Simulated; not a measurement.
# GdAgCs2Cl6, r2SCAN: a self-consistent calculation at fixed positions

Program: an electronic-structure code (development build), plane waves with its own PAW datasets. The cell is a known structure type with other elements put in, at an estimated volume. It was generated, and needn't be a real material.

## Input

Lengths are in Å, energies in eV and positions fractional. Keys for the starting density, mixing and convergence are left out.

```yaml
crystal:
  lattice:
    - [0.0, 5.41885056, 5.41885056]
    - [5.41885056, 0.0, 5.41885056]
    - [5.41885056, 5.41885056, 0.0]
  atoms:
    - { symbol: Gd, position: [0.0, 0.0, 0.0], spin: 7.0 }
    - { symbol: Ag, position: [0.5, 0.5, 0.5] }
    - { symbol: Cs, position: [0.25, 0.25, 0.25] }
    - { symbol: Cs, position: [0.75, 0.75, 0.75] }
    - { symbol: Cl, position: [0.753743849, 0.246256151, 0.246256151] }
    - { symbol: Cl, position: [0.246256151, 0.753743849, 0.753743849] }
    - { symbol: Cl, position: [0.246256151, 0.753743849, 0.246256151] }
    - { symbol: Cl, position: [0.753743849, 0.246256151, 0.753743849] }
    - { symbol: Cl, position: [0.246256151, 0.246256151, 0.753743849] }
    - { symbol: Cl, position: [0.753743849, 0.753743849, 0.246256151] }
kpoints:
  mp_grid: { grid: [3, 3, 3], shift: [0.0, 0.0, 0.0] }
magnetization:
  spin_polarized: true
scf:
  occupations: { method: fermi_dirac }
hamiltonian:
  pseudopotentials: { kind: paw }
  xc: r2scan
basis:
  ecutwfc: 500
```

## Result

- Free energy: -34844.6727 eV per cell, -3484.4673 eV per atom (its zero depends on the PAW datasets)
- Energy extrapolated to zero smearing: -34844.6727 eV per cell
- Valence electrons: 97
- k-points at the start of the run: 4
- Spin: collinear
- Total spin moment of the cell: about 7.0 μB

Electrons near each atom are the smooth valence density's integral over a sphere (radii in Å: Gd 1.40, Ag 1.40, Cs 1.40, Cl 1.28). The spheres may overlap, only waves up to 11 Å⁻¹ are summed, and the values aren't ionic charges. The spin moments are the program's own, from other spheres that don't overlap.

| Atom | Electrons | Spin moment, μB |
|---|---|---|
| Gd 1 | 15.61 | 6.94 |
| Ag 2 | 17.85 | 0.00 |
| Cs 3 | 6.67 | 0.00 |
| Cs 4 | 6.67 | 0.00 |
| Cl 5 | 6.25 | -0.01 |
| Cl 6 | 6.25 | -0.01 |
| Cl 7 | 6.25 | -0.01 |
| Cl 8 | 6.25 | -0.01 |
| Cl 9 | 6.25 | -0.01 |
| Cl 10 | 6.25 | -0.01 |

Long-wave Fourier components of the smooth valence density, as its integral over the cell times exp(-iG·r), in electrons:

| h k l | d, Å | Re | Im |
|---|---|---|---|
| 0 0 1 | 6.257 | -0.98 | 0.00 |
| 0 1 0 | 6.257 | -0.98 | 0.00 |
| 1 0 0 | 6.257 | -0.98 | 0.00 |
| 1 1 1 | 6.257 | -0.98 | 0.00 |
| 0 1 1 | 5.419 | 30.3 | 0.00 |
| 1 0 1 | 5.419 | 30.3 | 0.00 |
| 1 1 0 | 5.419 | 30.3 | 0.00 |
| 0 1 -1 | 3.832 | 26.4 | 0.00 |
| 1 0 -1 | 3.832 | 26.4 | 0.00 |
| 1 1 2 | 3.832 | 26.4 | 0.00 |
| 1 2 1 | 3.832 | 26.4 | 0.00 |
| 1 -1 0 | 3.832 | 26.4 | 0.00 |
| 2 1 1 | 3.832 | 26.4 | 0.00 |
| 0 1 2 | 3.268 | -2.53 | 0.00 |

This state isn't known to be the ground state.
